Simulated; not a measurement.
# P2Tl2O8, PBE: a self-consistent calculation at fixed positions

Program: an electronic-structure code (development build), plane waves with its own PAW datasets. The cell is strained, with displaced atoms. It was generated, and needn't be a real material.

## Input

Lengths are in Å, energies in eV and positions fractional. Keys for the starting density, mixing and convergence are left out.

```yaml
crystal:
  lattice:
    - [2.81258, 3.862314, -0.175926]
    - [2.828269, -3.872881, 0.15151]
    - [0.032001, 0.289052, -7.02918]
  atoms:
    - { symbol: P, position: [0.365608, 0.675298, 0.765219] }
    - { symbol: P, position: [0.635678, 0.323396, 0.260731] }
    - { symbol: Tl, position: [0.967905, 0.975662, 0.996835] }
    - { symbol: Tl, position: [0.028879, 0.006653, 0.523641] }
    - { symbol: O, position: [0.699003, 0.812351, 0.75681] }
    - { symbol: O, position: [0.270191, 0.221641, 0.235644] }
    - { symbol: O, position: [0.76987, 0.698921, 0.22432] }
    - { symbol: O, position: [0.272339, 0.286634, 0.772905] }
    - { symbol: O, position: [0.247005, 0.779554, 0.936105] }
    - { symbol: O, position: [0.790155, 0.243647, 0.441054] }
    - { symbol: O, position: [0.751146, 0.251739, 0.066983] }
    - { symbol: O, position: [0.296179, 0.78241, 0.591021] }
kpoints:
  mp_grid: { grid: [4, 4, 3], shift: [0.0, 0.0, 0.5] }
magnetization:
  spin_polarized: false
scf:
  occupations: { method: fermi_dirac }
  lower_state_search: "off"
hamiltonian:
  pseudopotentials: { kind: paw }
  xc: pbe
basis:
  ecutwfc: 420
```

## Result

- Free energy: -28932.8180 eV per cell, -2411.0682 eV per atom (its zero depends on the PAW datasets)
- Energy extrapolated to zero smearing: -28932.8179 eV per cell
- Valence electrons: 84
- k-points at the start of the run: 26
- Spin: not polarised

Electrons near each atom are the smooth valence density's integral over a sphere (radii in Å: P 1.39, Tl 1.40, O 0.95). The spheres may overlap, only waves up to 11 Å⁻¹ are summed, and the values aren't ionic charges.

| Atom | Electrons |
|---|---|
| P 1 | 10.06 |
| P 2 | 8.02 |
| Tl 3 | 11.91 |
| Tl 4 | 11.47 |
| O 5 | 5.97 |
| O 6 | 5.72 |
| O 7 | 5.72 |
| O 8 | 5.67 |
| O 9 | 6.15 |
| O 10 | 5.82 |
| O 11 | 6.01 |
| O 12 | 6.03 |

Long-wave Fourier components of the smooth valence density, as its integral over the cell times exp(-iG·r), in electrons:

| h k l | d, Å | Re | Im |
|---|---|---|---|
| 0 0 1 | 7.011 | 3.12 | 2.78 |
| 0 1 0 | 4.563 | 18.4 | 0.41 |
| 1 0 0 | 4.544 | 12.1 | 0.02 |
| 1 0 1 | 3.915 | 12.4 | 0.07 |
| 0 1 -1 | 3.900 | 12.1 | -1.54 |
| 1 -1 0 | 3.858 | 13.3 | 0.19 |
| 0 1 1 | 3.753 | -12.9 | 5.96 |
| 1 0 -1 | 3.718 | -11.9 | 4.36 |
| 1 -1 1 | 3.505 | -8.32 | -1.11 |
| 0 0 2 | 3.505 | 4.63 | -3.26 |
| 1 -1 -1 | 3.267 | 11.0 | -1.12 |
| 1 0 2 | 2.854 | 17.5 | 1.27 |
| 0 1 -2 | 2.838 | 13.0 | 1.32 |
| 1 1 0 | 2.820 | 14.4 | -2.11 |

This state isn't known to be the ground state.
